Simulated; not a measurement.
# PCH, revPBE: a self-consistent calculation at fixed positions

Program: an electronic-structure code (development build), plane waves with its own PAW datasets. The system is an isolated atom, molecule or cluster in a periodic box.

## Input

Lengths are in Å, energies in eV and positions fractional. Keys for the starting density, mixing and convergence are left out.

```yaml
crystal:
  lattice:
    - [10.514252, 0.0, 0.0]
    - [0.0, 11.00007, 0.0]
    - [0.0, 0.0, 12.037474]
  atoms:
    - { symbol: P, position: [0.530857045, 0.551576743, 0.409777594] }
    - { symbol: C, position: [0.483197012, 0.49437187, 0.509567844] }
    - { symbol: H, position: [0.469142955, 0.448423257, 0.590222406] }
kpoints:
  mp_grid: { grid: [1, 1, 1], shift: [0.0, 0.0, 0.0] }
magnetization:
  spin_polarized: false
scf:
  occupations: { method: cold, width: 0.1413 }
  lower_state_search: "off"
hamiltonian:
  pseudopotentials: { kind: paw }
  xc: revpbe
basis:
  ecutwfc: 420
```

## Result

- Free energy: -1023.4169 eV per cell, -341.1390 eV per atom (its zero depends on the PAW datasets)
- Energy extrapolated to zero smearing: -1023.4169 eV per cell
- Valence electrons: 10
- k-points at the start of the run: 1
- Spin: not polarised

Electrons near each atom are the smooth valence density's integral over a sphere (radii in Å: P 1.39, C 1.06, H 0.66). The spheres may overlap, only waves up to 11 Å⁻¹ are summed, and the values aren't ionic charges.

| Atom | Electrons |
|---|---|
| P 1 | 5.23 |
| C 2 | 4.25 |
| H 3 | 0.82 |

Long-wave Fourier components of the smooth valence density, as its integral over the cell times exp(-iG·r), in electrons:

| h k l | d, Å | Re | Im |
|---|---|---|---|
| 0 0 1 | 12.037 | -8.66 | -1.79 |
| 0 1 0 | 11.000 | -9.13 | 1.05 |
| 1 0 0 | 10.514 | -9.23 | 0.28 |
| 0 1 1 | 8.120 | 8.79 | 0.74 |
| 0 1 -1 | 8.120 | 7.10 | -2.32 |
| 1 0 1 | 7.919 | 8.55 | 1.44 |
| 1 0 -1 | 7.919 | 7.49 | -1.73 |
| 1 1 0 | 7.601 | 8.13 | -1.14 |
| 1 -1 0 | 7.601 | 8.75 | 0.72 |
| 1 1 1 | 6.427 | -8.35 | -0.46 |
| 1 1 -1 | 6.427 | -5.89 | 2.04 |
| 1 -1 1 | 6.427 | -7.30 | -2.07 |
| 1 -1 -1 | 6.427 | -7.92 | 0.85 |
| 0 0 2 | 6.019 | 5.60 | 2.30 |

This state isn't known to be the ground state.
